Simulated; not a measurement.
# Rh2Li2O4, r2SCAN: a self-consistent calculation at fixed positions

Program: an electronic-structure code (development build), plane waves with its own PAW datasets. The cell is strained, with displaced atoms. It was generated, and needn't be a real material.

## Input

Lengths are in Å, energies in eV and positions fractional. Keys for the starting density, mixing and convergence are left out.

```yaml
crystal:
  lattice:
    - [4.424155, 2.587416, -0.111607]
    - [-1.458888, 2.559998, 0.002979]
    - [-1.557233, 0.801983, 4.692803]
  atoms:
    - { symbol: Rh, position: [0.004082, 0.021892, 0.00175] }
    - { symbol: Rh, position: [0.497467, 0.511368, 0.998079] }
    - { symbol: Li, position: [0.258725, 0.241477, 0.509271] }
    - { symbol: Li, position: [0.74451, 0.751949, 0.497231] }
    - { symbol: O, position: [0.121435, 0.619524, 0.742778] }
    - { symbol: O, position: [0.622893, 0.13545, 0.749952] }
    - { symbol: O, position: [0.37378, 0.87229, 0.25136] }
    - { symbol: O, position: [0.864733, 0.363549, 0.249285] }
kpoints:
  mp_grid: { grid: [4, 6, 4], shift: [0.5, 0.5, 0.5] }
magnetization:
  spin_polarized: false
scf:
  occupations: { method: fermi_dirac }
  lower_state_search: "off"
hamiltonian:
  pseudopotentials: { kind: paw }
  xc: r2scan
basis:
  ecutwfc: 500
```

## Result

- Free energy: -15515.6326 eV per cell, -1939.4541 eV per atom (its zero depends on the PAW datasets)
- Energy extrapolated to zero smearing: -15515.6325 eV per cell
- Valence electrons: 64
- k-points at the start of the run: 48
- Spin: not polarised

Electrons near each atom are the smooth valence density's integral over a sphere (radii in Å: Rh 1.40, Li 1.40, O 0.95). The spheres may overlap, only waves up to 11 Å⁻¹ are summed, and the values aren't ionic charges.

| Atom | Electrons |
|---|---|
| Rh 1 | 16.64 |
| Rh 2 | 16.70 |
| Li 3 | 3.62 |
| Li 4 | 3.64 |
| O 5 | 5.73 |
| O 6 | 5.74 |
| O 7 | 5.74 |
| O 8 | 5.73 |

Long-wave Fourier components of the smooth valence density, as the integral over the cell of the density times exp(-iG·r), in electrons:

| h k l | d, Å | Re | Im |
|---|---|---|---|
| 1 0 0 | 4.999 | -0.41 | -0.33 |
| 0 0 1 | 4.669 | 22.4 | 0.11 |
| 1 0 -1 | 3.865 | -0.26 | -0.27 |
| 1 0 1 | 3.089 | 0.35 | -0.32 |
| 0 1 1 | 2.812 | 0.17 | -1.55 |
| 0 1 0 | 2.808 | -0.09 | -1.11 |
| 1 1 0 | 2.533 | 15.3 | -1.96 |
| 1 -1 -1 | 2.511 | 14.4 | 1.79 |
| 2 0 0 | 2.500 | 14.3 | -0.12 |
| 2 0 -1 | 2.439 | 5.61 | -0.85 |
| 1 1 1 | 2.394 | 5.37 | -2.68 |
| 1 -1 0 | 2.371 | 5.31 | 1.41 |
| 0 0 2 | 2.335 | 5.44 | -0.42 |
| 1 0 -2 | 2.321 | 0.41 | 0.17 |

This state isn't known to be the ground state.
